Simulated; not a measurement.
# F2Se2Ho2, PBE: a self-consistent calculation at fixed positions

Program: an electronic-structure code (development build), plane waves with its own PAW datasets. The cell is a known structure type with other elements put in, then strained and with its atoms displaced. It was generated, and needn't be a real material.

## Input

Lengths are in Å, energies in eV and positions fractional. Keys for the starting density, mixing and convergence are left out.

```yaml
crystal:
  lattice:
    - [3.890204, 0.006128, 0.009385]
    - [0.006128, 3.867939, -0.010297]
    - [0.016999, -0.018652, 7.082343]
  atoms:
    - { symbol: F, position: [0.739058, 0.224097, 0.983663] }
    - { symbol: F, position: [0.236722, 0.743042, 0.950921] }
    - { symbol: Se, position: [0.219936, 0.248518, 0.652701] }
    - { symbol: Se, position: [0.73026, 0.738217, 0.33943] }
    - { symbol: Ho, position: [0.265598, 0.241707, 0.217309] }
    - { symbol: Ho, position: [0.723651, 0.698661, 0.763471] }
kpoints:
  mp_grid: { grid: [5, 5, 3], shift: [0.5, 0.5, 0.5] }
magnetization:
  spin_polarized: false
scf:
  occupations: { method: fermi_dirac }
  lower_state_search: "off"
hamiltonian:
  pseudopotentials: { kind: paw }
  xc: pbe
basis:
  ecutwfc: 420
```

## Result

- Free energy: -35198.3181 eV per cell, -5866.3863 eV per atom (its zero depends on the PAW datasets)
- Energy extrapolated to zero smearing: -35197.6364 eV per cell
- Valence electrons: 88
- k-points at the start of the run: 38
- Spin: not polarised

Electrons near each atom are the smooth valence density's integral over a sphere (radii in Å: F 0.96, Se 1.40, Ho 1.40). The spheres may overlap, only waves up to 11 Å⁻¹ are summed, and the values aren't ionic charges.

| Atom | Electrons |
|---|---|
| F 1 | 6.70 |
| F 2 | 6.71 |
| Se 3 | 15.14 |
| Se 4 | 15.14 |
| Ho 5 | 18.84 |
| Ho 6 | 18.93 |

Long-wave Fourier components of the smooth valence density, as the integral over the cell of the density times exp(-iG·r), in electrons:

| h k l | d, Å | Re | Im |
|---|---|---|---|
| 0 0 1 | 7.082 | 2.11 | 2.67 |
| 1 0 0 | 3.890 | -3.24 | 0.01 |
| 0 1 0 | 3.868 | -4.26 | -0.74 |
| 0 0 2 | 3.541 | -27.3 | 0.69 |
| 1 0 1 | 3.417 | -9.03 | 1.10 |
| 1 0 -1 | 3.403 | 7.16 | -3.25 |
| 0 1 -1 | 3.402 | 10.6 | 3.07 |
| 0 1 1 | 3.387 | -8.80 | -6.00 |
| 1 1 0 | 2.747 | -33.8 | -7.55 |
| 1 -1 0 | 2.739 | 34.9 | -1.25 |
| 1 0 2 | 2.625 | -20.0 | -3.39 |
| 0 1 -2 | 2.619 | 31.1 | -0.29 |
| 1 0 -2 | 2.612 | 25.9 | 1.72 |
| 0 1 2 | 2.605 | -22.7 | -3.46 |

This state isn't known to be the ground state. Spin polarisation was switched off, and a magnetic state may lie much lower.
